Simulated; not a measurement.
# Rb2O4Ag2Sr2, LDA: a self-consistent calculation at fixed positions

Program: an electronic-structure code (development build), plane waves with its own PAW datasets. The cell is a known structure type with other elements put in, at an estimated volume. It was generated, and needn't be a real material.

## Input

Lengths are in Å, energies in eV and positions fractional. Keys for the starting density, mixing and convergence are left out.

```yaml
crystal:
  lattice:
    - [5.814172, 0.0, 0.0]
    - [2.907086, -6.464077, 0.0]
    - [0.0, 0.0, -5.69159]
  atoms:
    - { symbol: Rb, position: [0.0796, 0.8408, 0.75] }
    - { symbol: Rb, position: [0.9204, 0.1592, 0.25] }
    - { symbol: O, position: [0.247, 0.0, 0.0] }
    - { symbol: O, position: [0.753, 0.0, 0.5] }
    - { symbol: O, position: [0.753, 0.0, 0.0] }
    - { symbol: O, position: [0.247, 0.0, 0.5] }
    - { symbol: Ag, position: [0.7456, 0.5088, 0.75] }
    - { symbol: Ag, position: [0.2544, 0.4912, 0.25] }
    - { symbol: Sr, position: [0.3943, 0.2114, 0.75] }
    - { symbol: Sr, position: [0.6057, 0.7886, 0.25] }
kpoints:
  mp_grid: { grid: [4, 3, 3], shift: [0.5, 0.0, 0.0] }
magnetization:
  spin_polarized: false
scf:
  occupations: { method: cold, width: 0.0191 }
  lower_state_search: "off"
hamiltonian:
  pseudopotentials: { kind: paw }
  xc: lda
basis:
  ecutwfc: 420
```

## Result

- Free energy: -30360.9436 eV per cell, -3036.0944 eV per atom (its zero depends on the PAW datasets)
- Energy extrapolated to zero smearing: -30360.9438 eV per cell
- Valence electrons: 100
- k-points at the start of the run: 12
- Spin: not polarised

Electrons near each atom are the smooth valence density's integral over a sphere (radii in Å: Rb 1.40, O 0.95, Ag 1.40, Sr 1.40). The spheres may overlap, only waves up to 11 Å⁻¹ are summed, and the values aren't ionic charges.

| Atom | Electrons |
|---|---|
| Rb 1 | 7.79 |
| Rb 2 | 7.79 |
| O 3 | 5.49 |
| O 4 | 5.49 |
| O 5 | 5.49 |
| O 6 | 5.49 |
| Ag 7 | 17.88 |
| Ag 8 | 17.88 |
| Sr 9 | 8.14 |
| Sr 10 | 8.14 |

Long-wave Fourier components of the smooth valence density, as its integral over the cell times exp(-iG·r), in electrons:

| h k l | d, Å | Re | Im |
|---|---|---|---|
| 0 1 0 | 6.464 | 0.75 | 0.00 |
| 1 0 0 | 5.303 | -0.23 | 0.00 |
| 1 1 0 | 5.303 | -0.24 | 0.00 |
| 0 1 1 | 4.272 | 0.83 | 0.00 |
| 0 1 -1 | 4.272 | -0.83 | 0.00 |
| 1 0 1 | 3.880 | -16.7 | 0.00 |
| 1 0 -1 | 3.880 | 16.7 | 0.00 |
| 1 1 1 | 3.880 | 16.7 | 0.00 |
| 1 1 -1 | 3.880 | -16.7 | 0.00 |
| 1 2 0 | 3.462 | 7.63 | 0.00 |
| 1 -1 0 | 3.462 | 7.62 | 0.00 |
| 0 2 0 | 3.232 | 32.2 | 0.00 |
| 1 2 1 | 2.958 | -41.5 | 0.00 |
| 1 2 -1 | 2.958 | 41.5 | 0.00 |

This state isn't known to be the ground state.
